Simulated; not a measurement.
# Sb2TeSe2, r2SCAN: a self-consistent calculation at fixed positions

Program: an electronic-structure code (development build), plane waves with its own PAW datasets. The cell is strained, with displaced atoms. It was generated, and needn't be a real material.

## Input

Lengths are in Å, energies in eV and positions fractional. Keys for the starting density, mixing and convergence are left out.

```yaml
crystal:
  lattice:
    - [2.079897, 3.48595, -0.033031]
    - [-2.059997, 3.47446, 0.020526]
    - [-0.134686, -2.337399, 9.672943]
  atoms:
    - { symbol: Sb, position: [0.457239, 0.427224, 0.176328] }
    - { symbol: Sb, position: [0.626474, 0.576859, 0.828935] }
    - { symbol: Te, position: [0.24981, 0.186822, 0.61383] }
    - { symbol: Se, position: [0.884657, 0.756384, 0.34094] }
    - { symbol: Se, position: [0.956695, 0.098641, 0.015674] }
kpoints:
  mp_grid: { grid: [5, 5, 2], shift: [0.0, 0.5, 0.0] }
magnetization:
  spin_polarized: false
scf:
  occupations: { method: fermi_dirac }
  lower_state_search: "off"
hamiltonian:
  pseudopotentials: { kind: paw }
  xc: r2scan
basis:
  ecutwfc: 500
```

## Result

- Free energy: -30949.2601 eV per cell, -6189.8520 eV per atom (its zero depends on the PAW datasets)
- Energy extrapolated to zero smearing: -30949.2544 eV per cell
- Valence electrons: 78
- k-points at the start of the run: 26
- Spin: not polarised

Electrons near each atom are the smooth valence density's integral over a sphere (radii in Å: Sb 1.40, Te 1.40, Se 1.40). The spheres may overlap, only waves up to 11 Å⁻¹ are summed, and the values aren't ionic charges.

| Atom | Electrons |
|---|---|
| Sb 1 | 12.98 |
| Sb 2 | 12.93 |
| Te 3 | 13.96 |
| Se 4 | 14.92 |
| Se 5 | 15.18 |

Long-wave Fourier components of the smooth valence density, as the integral over the cell of the density times exp(-iG·r), in electrons:

| h k l | d, Å | Re | Im |
|---|---|---|---|
| 0 0 1 | 9.666 | 8.49 | -4.72 |
| 0 0 2 | 4.833 | -4.10 | -2.43 |
| 0 1 0 | 3.531 | -3.38 | -4.54 |
| 1 0 0 | 3.529 | 3.96 | 4.97 |
| 1 0 -1 | 3.483 | -6.26 | 15.2 |
| 1 1 -1 | 3.457 | 2.94 | -2.26 |
| 0 1 -1 | 3.431 | -9.40 | -7.22 |
| 1 1 0 | 3.381 | 4.00 | -1.74 |
| 0 0 3 | 3.222 | 9.18 | 4.28 |
| 0 1 1 | 3.214 | 5.87 | -4.13 |
| 1 0 1 | 3.170 | 4.30 | 2.46 |
| 1 1 -2 | 3.142 | 6.71 | -3.84 |
| 1 0 -2 | 3.071 | 38.5 | -10.5 |
| 0 1 -2 | 3.000 | 44.2 | -6.76 |

This state isn't known to be the ground state.
